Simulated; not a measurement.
# Sb2O8Li6, PBE: a self-consistent calculation at fixed positions

Program: an electronic-structure code (development build), plane waves with its own PAW datasets. The cell is disordered. It was generated, and needn't be a real material.

## Input

Lengths are in Å, energies in eV and positions fractional. Keys for the starting density, mixing and convergence are left out.

```yaml
crystal:
  lattice:
    - [5.248597, -1.033609, -0.460962]
    - [0.556347, 6.04685, -0.700121]
    - [-0.211696, -0.809628, 4.976667]
  atoms:
    - { symbol: Sb, position: [0.819095, 0.023393, 0.161615] }
    - { symbol: Sb, position: [0.325223, 0.070865, 0.24801] }
    - { symbol: O, position: [0.871648, 0.517574, 0.337856] }
    - { symbol: O, position: [0.491233, 0.613834, 0.187595] }
    - { symbol: O, position: [0.99181, 0.476192, 0.695482] }
    - { symbol: O, position: [0.103819, 0.034137, 0.564184] }
    - { symbol: O, position: [0.556288, 0.354111, 0.19065] }
    - { symbol: O, position: [0.391697, 0.950575, 0.598734] }
    - { symbol: O, position: [0.086208, 0.754221, 0.657424] }
    - { symbol: O, position: [0.501231, 0.124035, 0.911783] }
    - { symbol: Li, position: [0.731109, 0.820953, 0.526643] }
    - { symbol: Li, position: [0.068313, 0.682663, 0.099826] }
    - { symbol: Li, position: [0.08925, 0.267883, 0.939649] }
    - { symbol: Li, position: [0.448202, 0.7526, 0.86244] }
    - { symbol: Li, position: [0.251525, 0.484589, 0.422158] }
    - { symbol: Li, position: [0.637689, 0.304289, 0.658222] }
kpoints:
  mp_grid: { grid: [4, 3, 4], shift: [0.5, 0.5, 0.5] }
magnetization:
  spin_polarized: false
scf:
  occupations: { method: fermi_dirac }
  lower_state_search: "off"
hamiltonian:
  pseudopotentials: { kind: paw }
  xc: pbe
basis:
  ecutwfc: 420
```

## Result

- Free energy: -18715.2670 eV per cell, -1169.7042 eV per atom (its zero depends on the PAW datasets)
- Energy extrapolated to zero smearing: -18715.1718 eV per cell
- Valence electrons: 96
- k-points at the start of the run: 24
- Spin: not polarised

Electrons near each atom are the smooth valence density's integral over a sphere (radii in Å: Sb 1.40, O 0.95, Li 1.40). The spheres may overlap, only waves up to 11 Å⁻¹ are summed, and the values aren't ionic charges.

| Atom | Electrons |
|---|---|
| Sb 1 | 13.35 |
| Sb 2 | 13.70 |
| O 3 | 5.44 |
| O 4 | 5.52 |
| O 5 | 5.51 |
| O 6 | 5.60 |
| O 7 | 5.59 |
| O 8 | 5.67 |
| O 9 | 5.44 |
| O 10 | 5.70 |
| Li 11 | 3.40 |
| Li 12 | 3.29 |
| Li 13 | 3.21 |
| Li 14 | 3.41 |
| Li 15 | 3.48 |
| Li 16 | 3.04 |

Long-wave Fourier components of the smooth valence density, as the integral over the cell of the density times exp(-iG·r), in electrons:

| h k l | d, Å | Re | Im |
|---|---|---|---|
| 0 1 0 | 5.832 | 16.6 | -4.00 |
| 1 0 0 | 5.304 | -2.01 | -4.69 |
| 0 0 1 | 4.813 | -1.91 | -16.4 |
| 0 1 -1 | 4.379 | 9.52 | -1.21 |
| 1 -1 0 | 4.189 | -7.08 | -13.0 |
| 1 0 -1 | 3.810 | -14.5 | -2.09 |
| 1 1 0 | 3.704 | -4.51 | -0.59 |
| 1 1 -1 | 3.413 | 3.57 | 13.0 |
| 1 0 1 | 3.361 | -2.93 | 14.7 |
| 1 -1 1 | 3.342 | 2.12 | -4.23 |
| 0 1 1 | 3.279 | -3.66 | -10.0 |
| 1 -1 -1 | 3.005 | 2.26 | 20.2 |
| 0 2 0 | 2.916 | 18.9 | -10.4 |
| 0 2 -1 | 2.887 | 5.11 | 6.46 |

This state isn't known to be the ground state.
